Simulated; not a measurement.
# Bi4Cr2Au2, PBE: a self-consistent calculation at fixed positions

Program: an electronic-structure code (development build), plane waves with its own PAW datasets. The cell is a known structure type with other elements put in, then strained and with its atoms displaced. It was generated, and needn't be a real material.

## Input

Lengths are in Å, energies in eV and positions fractional. Keys for the starting density, mixing and convergence are left out.

```yaml
crystal:
  lattice:
    - [4.546277, 0.048501, -0.018374]
    - [0.048501, 4.398242, 0.069176]
    - [-0.03949, 0.148677, 9.555053]
  atoms:
    - { symbol: Bi, position: [0.189908, 0.170743, 0.805582] }
    - { symbol: Bi, position: [0.731814, 0.832115, 0.210435] }
    - { symbol: Cr, position: [0.77026, 0.689503, 0.783129] }
    - { symbol: Cr, position: [0.201692, 0.208882, 0.241555] }
    - { symbol: Bi, position: [0.768814, 0.207753, 0.528098] }
    - { symbol: Bi, position: [0.226458, 0.702701, 0.512601] }
    - { symbol: Au, position: [0.780264, 0.270507, 0.990206] }
    - { symbol: Au, position: [0.231333, 0.673204, 0.027756] }
kpoints:
  mp_grid: { grid: [4, 4, 2], shift: [0.5, 0.5, 0.0] }
magnetization:
  spin_polarized: false
scf:
  occupations: { method: fermi_dirac }
  lower_state_search: "off"
hamiltonian:
  pseudopotentials: { kind: paw }
  xc: pbe
basis:
  ecutwfc: 420
```

## Result

- Free energy: -82634.0094 eV per cell, -10329.2512 eV per atom (its zero depends on the PAW datasets)
- Energy extrapolated to zero smearing: -82633.7363 eV per cell
- Valence electrons: 126
- k-points at the start of the run: 16
- Spin: not polarised

Electrons near each atom are the smooth valence density's integral over a sphere (radii in Å: Bi 1.40, Cr 1.40, Au 1.40). The spheres may overlap, only waves up to 11 Å⁻¹ are summed, and the values aren't ionic charges.

| Atom | Electrons |
|---|---|
| Bi 1 | 12.90 |
| Bi 2 | 12.87 |
| Cr 3 | 12.93 |
| Cr 4 | 12.90 |
| Bi 5 | 12.85 |
| Bi 6 | 12.83 |
| Au 7 | 17.94 |
| Au 8 | 17.83 |

Long-wave Fourier components of the smooth valence density, as its integral over the cell times exp(-iG·r), in electrons:

| h k l | d, Å | Re | Im |
|---|---|---|---|
| 0 0 1 | 9.551 | 19.9 | 0.83 |
| 0 0 2 | 4.776 | 10.8 | -3.72 |
| 1 0 0 | 4.545 | 15.3 | 1.02 |
| 0 1 0 | 4.396 | -0.04 | -2.19 |
| 1 0 -1 | 4.118 | 9.86 | -1.97 |
| 1 0 1 | 4.090 | -3.50 | 4.06 |
| 0 1 1 | 4.042 | -5.35 | -6.92 |
| 0 1 -1 | 3.946 | -6.21 | 4.76 |
| 1 0 -2 | 3.307 | 0.17 | -2.85 |
| 0 1 2 | 3.286 | -6.07 | -0.99 |
| 1 0 2 | 3.278 | 0.28 | 1.09 |
| 1 1 0 | 3.195 | 7.14 | -2.83 |
| 0 1 -2 | 3.185 | -20.5 | -1.50 |
| 0 0 3 | 3.184 | -12.8 | 6.01 |

This state isn't known to be the ground state.
